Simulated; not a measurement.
# Zn2GaCuSe4, B3LYP: a self-consistent calculation at fixed positions

Program: an electronic-structure code (development build), plane waves with its own PAW datasets. The cell is a known structure type with other elements put in, at an estimated volume. It was generated, and needn't be a real material.

## Input

Lengths are in Å, energies in eV and positions fractional. Keys for the starting density, mixing and convergence are left out.

```yaml
crystal:
  lattice:
    - [0.0, 5.639897, 0.0]
    - [5.639897, 0.0, 0.0]
    - [2.819949, 2.819949, -5.567382]
  atoms:
    - { symbol: Zn, position: [0.75, 0.25, 0.5] }
    - { symbol: Zn, position: [0.25, 0.75, 0.5] }
    - { symbol: Ga, position: [0.0, 0.0, 0.0] }
    - { symbol: Cu, position: [0.5, 0.5, 0.0] }
    - { symbol: Se, position: [0.62745, 0.62745, 0.25288] }
    - { symbol: Se, position: [0.37255, 0.88033, 0.74712] }
    - { symbol: Se, position: [0.11967, 0.11967, 0.25288] }
    - { symbol: Se, position: [0.88033, 0.37255, 0.74712] }
kpoints:
  mp_grid: { grid: [2, 2, 2], shift: [0, 0, 0] }
magnetization:
  spin_polarized: false
scf:
  occupations: { method: fermi_dirac, width: 0.137 }
hamiltonian:
  pseudopotentials: { kind: paw }
  xc: b3lyp
basis:
  ecutwfc: 420
```

## Result

The hybrid ran on the mesh above. Its free energy and density were then corrected to a 4×4×3 mesh, by adding the change that a BLYP run showed between the two meshes.

- Free energy: -39000.5063 eV per cell, -4875.0633 eV per atom (its zero depends on the PAW datasets)
- Valence electrons: 120
- k-points at the start of the run: 4
- Spin: not polarised

Electrons near each atom are the smooth valence density's integral over a sphere (radii in Å: Zn 1.40, Ga 1.40, Cu 1.40, Se 1.40). The spheres may overlap, only waves up to 11 Å⁻¹ are summed, and the values aren't ionic charges.

| Atom | Electrons |
|---|---|
| Zn 1 | 11.35 |
| Zn 2 | 11.35 |
| Ga 3 | 12.09 |
| Cu 4 | 18.50 |
| Se 5 | 15.18 |
| Se 6 | 15.18 |
| Se 7 | 15.18 |
| Se 8 | 15.18 |

Long-wave Fourier components of the smooth valence density, as its integral over the cell times exp(-iG·r), in electrons:

| h k l | d, Å | Re | Im |
|---|---|---|---|
| 0 0 1 | 5.567 | 6.65 | 0.00 |
| 0 1 1 | 5.031 | -5.14 | 0.00 |
| 0 1 0 | 5.031 | -5.14 | 0.00 |
| 1 0 0 | 5.031 | -5.14 | 0.00 |
| 1 0 1 | 5.031 | -5.14 | 0.00 |
| 1 -1 0 | 3.988 | 7.36 | 0.00 |
| 1 1 1 | 3.988 | 7.36 | 0.00 |
| 1 1 0 | 3.242 | 42.1 | -45.8 |
| 1 1 2 | 3.242 | 42.1 | 45.8 |
| 1 -1 -1 | 3.242 | 42.1 | 45.8 |
| 1 -1 1 | 3.242 | 42.1 | -45.8 |
| 0 1 2 | 3.100 | -6.53 | 0.00 |
| 1 0 2 | 3.100 | -6.53 | 0.00 |
| 0 1 -1 | 3.100 | -6.53 | 0.00 |

This state isn't known to be the ground state.
